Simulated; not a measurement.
# Ba4Mg7Li8Si8, a composed functional: a self-consistent calculation at fixed positions

Program: an electronic-structure code (development build), plane waves with its own PAW datasets. The cell is a crystal's, with a point defect. It was generated, and needn't be a real material.

## Input

Lengths are in Å, energies in eV and positions fractional. Keys for the starting density, mixing and convergence are left out.

```yaml
crystal:
  lattice:
    - [4.511712, 7.93898, -0.029651]
    - [-4.524014, 7.946083, 0.037518]
    - [-0.067807, 5.299325, 8.832792]
  atoms:
    - { symbol: Ba, position: [0.032354, 0.973845, 0.011006] }
    - { symbol: Ba, position: [0.987754, 0.514477, 0.002693] }
    - { symbol: Ba, position: [0.491744, 0.030996, 0.9968] }
    - { symbol: Ba, position: [0.502123, 0.480712, 0.019793] }
    - { symbol: Mg, position: [0.149499, 0.132856, 0.571821] }
    - { symbol: Mg, position: [0.137627, 0.630987, 0.579925] }
    - { symbol: Mg, position: [0.638704, 0.132035, 0.57364] }
    - { symbol: Mg, position: [0.643739, 0.642451, 0.577819] }
    - { symbol: Mg, position: [0.363113, 0.366194, 0.397378] }
    - { symbol: Mg, position: [0.880543, 0.359843, 0.40039] }
    - { symbol: Mg, position: [0.872333, 0.850927, 0.394355] }
    - { symbol: Li, position: [0.074832, 0.055379, 0.293161] }
    - { symbol: Li, position: [0.080735, 0.559233, 0.270731] }
    - { symbol: Li, position: [0.566833, 0.074609, 0.284495] }
    - { symbol: Li, position: [0.587033, 0.56287, 0.271928] }
    - { symbol: Li, position: [0.413262, 0.419105, 0.726559] }
    - { symbol: Li, position: [0.400572, 0.966435, 0.706916] }
    - { symbol: Li, position: [0.92962, 0.405507, 0.718248] }
    - { symbol: Li, position: [0.939405, 0.933791, 0.714169] }
    - { symbol: Si, position: [0.221935, 0.24464, 0.280957] }
    - { symbol: Si, position: [0.263718, 0.711651, 0.284178] }
    - { symbol: Si, position: [0.72661, 0.242388, 0.287547] }
    - { symbol: Si, position: [0.760695, 0.739436, 0.267942] }
    - { symbol: Si, position: [0.268724, 0.262014, 0.710064] }
    - { symbol: Si, position: [0.261324, 0.748112, 0.731379] }
    - { symbol: Si, position: [0.764149, 0.240511, 0.717636] }
    - { symbol: Si, position: [0.747835, 0.739802, 0.727343] }
kpoints:
  mp_grid: { grid: [3, 3, 2], shift: [0.5, 0.5, 0.5] }
magnetization:
  spin_polarized: false
scf:
  occupations: { method: gaussian, width: 0.2797 }
  lower_state_search: "off"
hamiltonian:
  pseudopotentials: { kind: paw }
  xc: { exchange: { b88: 0.66, pbe: 0.34 }, correlation: vwn5 }
basis:
  ecutwfc: 420
```

## Result

- Free energy: -44567.4768 eV per cell, -1650.6473 eV per atom (its zero depends on the PAW datasets)
- Energy extrapolated to zero smearing: -44567.2953 eV per cell
- Valence electrons: 166
- k-points at the start of the run: 9
- Spin: not polarised

Electrons near each atom are the smooth valence density's integral over a sphere (radii in Å: Ba 1.40, Mg 1.40, Li 1.40, Si 1.40). The spheres may overlap, only waves up to 11 Å⁻¹ are summed, and the values aren't ionic charges.

| Atom | Electrons |
|---|---|
| Ba 1 | 7.38 |
| Ba 2 | 7.38 |
| Ba 3 | 7.37 |
| Ba 4 | 7.39 |
| Mg 5 | 8.97 |
| Mg 6 | 8.93 |
| Mg 7 | 8.98 |
| Mg 8 | 8.90 |
| Mg 9 | 9.06 |
| Mg 10 | 9.00 |
| Mg 11 | 8.96 |
| Li 12 | 2.67 |
| Li 13 | 2.95 |
| Li 14 | 2.71 |
| Li 15 | 2.79 |
| Li 16 | 2.79 |
| Li 17 | 2.87 |
| Li 18 | 2.74 |
| Li 19 | 2.79 |
| Si 20 | 3.34 |
| Si 21 | 3.28 |
| Si 22 | 3.34 |
| Si 23 | 3.26 |
| Si 24 | 3.33 |
| Si 25 | 3.15 |
| Si 26 | 3.23 |
| Si 27 | 3.17 |

Long-wave Fourier components of the smooth valence density, as its integral over the cell times exp(-iG·r), in electrons:

| h k l | d, Å | Re | Im |
|---|---|---|---|
| 0 0 1 | 8.829 | -31.7 | -1.39 |
| 1 1 1 | 7.610 | 8.89 | -5.84 |
| 1 0 0 | 7.550 | 6.86 | 3.58 |
| 0 1 0 | 7.507 | -7.05 | -8.03 |
| 1 1 0 | 6.809 | -3.68 | 11.5 |
| 0 1 1 | 6.798 | 0.51 | 11.4 |
| 1 0 1 | 6.716 | -1.37 | -9.38 |
| 1 0 -1 | 5.092 | -9.23 | -0.99 |
| 1 1 2 | 5.089 | -9.44 | 0.61 |
| 0 1 -1 | 5.031 | 6.66 | 0.95 |
| 1 2 1 | 4.571 | 8.18 | 3.74 |
| 2 1 1 | 4.565 | -8.48 | 1.82 |
| 1 -1 0 | 4.518 | 8.29 | -5.51 |
| 0 1 2 | 4.420 | 5.93 | -6.66 |

This state isn't known to be the ground state.
